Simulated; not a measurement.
# O2La2S, PBE: a self-consistent calculation at fixed positions

Program: an electronic-structure code (development build), plane waves with its own PAW datasets. The cell matches entry 2106402 of the Crystallography Open Database, at 1.001 times its volume per atom.

## Input

Lengths are in Å, energies in eV and positions fractional. Keys for the starting density, mixing and convergence are left out.

```yaml
crystal:
  lattice:
    - [4.05041913, 0.0, 0.0]
    - [-2.02520956, 3.507769, 0.0]
    - [0.0, 0.0, 6.94143204]
  atoms:
    - { symbol: O, position: [0.6667, 0.3333, 0.6287], spin: 0.2 }
    - { symbol: O, position: [0.3333, 0.6667, 0.3713], spin: 0.2 }
    - { symbol: La, position: [0.66667, 0.33333, 0.27929], spin: 0.2 }
    - { symbol: La, position: [0.33333, 0.66667, 0.72071], spin: 0.2 }
    - { symbol: S, position: [0.0, 0.0, 0.0], spin: 0.2 }
kpoints:
  mp_grid: { grid: [5, 5, 3], shift: [0.0, 0.0, 0.0] }
magnetization:
  spin_polarized: true
scf:
  occupations: { method: fermi_dirac, width: 0.033 }
hamiltonian:
  pseudopotentials: { kind: paw }
  xc: pbe
basis:
  ecutwfc: 420
total_charge: -1.0
```

## Result

- Free energy: -14535.9757 eV per cell, -2907.1951 eV per atom (its zero depends on the PAW datasets)
- Energy extrapolated to zero smearing: -14535.9713 eV per cell
- Valence electrons: 41
- k-points at the start of the run: 24
- Spin: collinear
- Total spin moment of the cell: about -0.7 μB

Electrons near each atom are the smooth valence density's integral over a sphere (radii in Å: O 0.95, La 1.40, S 1.32). The spheres may overlap, only waves up to 11 Å⁻¹ are summed, and the values aren't ionic charges. The spin moments are the program's own, from other spheres that don't overlap.

| Atom | Electrons | Spin moment, μB |
|---|---|---|
| O 1 | 5.71 | -0.03 |
| O 2 | 5.71 | -0.03 |
| La 3 | 8.39 | -0.09 |
| La 4 | 8.39 | -0.09 |
| S 5 | 5.47 | -0.01 |

Long-wave Fourier components of the smooth valence density, as its integral over the cell times exp(-iG·r), in electrons:

| h k l | d, Å | Re | Im |
|---|---|---|---|
| 0 0 1 | 6.941 | -5.96 | 0.00 |
| 1 0 0 | 3.508 | -6.67 | 0.00 |
| 0 1 0 | 3.508 | -6.67 | 0.00 |
| 1 -1 0 | 3.508 | -6.68 | 0.00 |
| 0 0 2 | 3.471 | -6.59 | 0.00 |
| 0 1 1 | 3.131 | 5.37 | 0.00 |
| 0 1 -1 | 3.131 | 8.49 | 0.00 |
| 1 0 1 | 3.131 | 8.49 | 0.00 |
| 1 0 -1 | 3.131 | 5.37 | 0.00 |
| 1 -1 1 | 3.131 | 5.37 | 0.00 |
| 1 -1 -1 | 3.131 | 8.50 | 0.00 |
| 0 1 2 | 2.467 | -0.56 | 0.00 |
| 0 1 -2 | 2.467 | 9.52 | 0.00 |
| 1 0 2 | 2.467 | 9.52 | 0.00 |

This state isn't known to be the ground state.
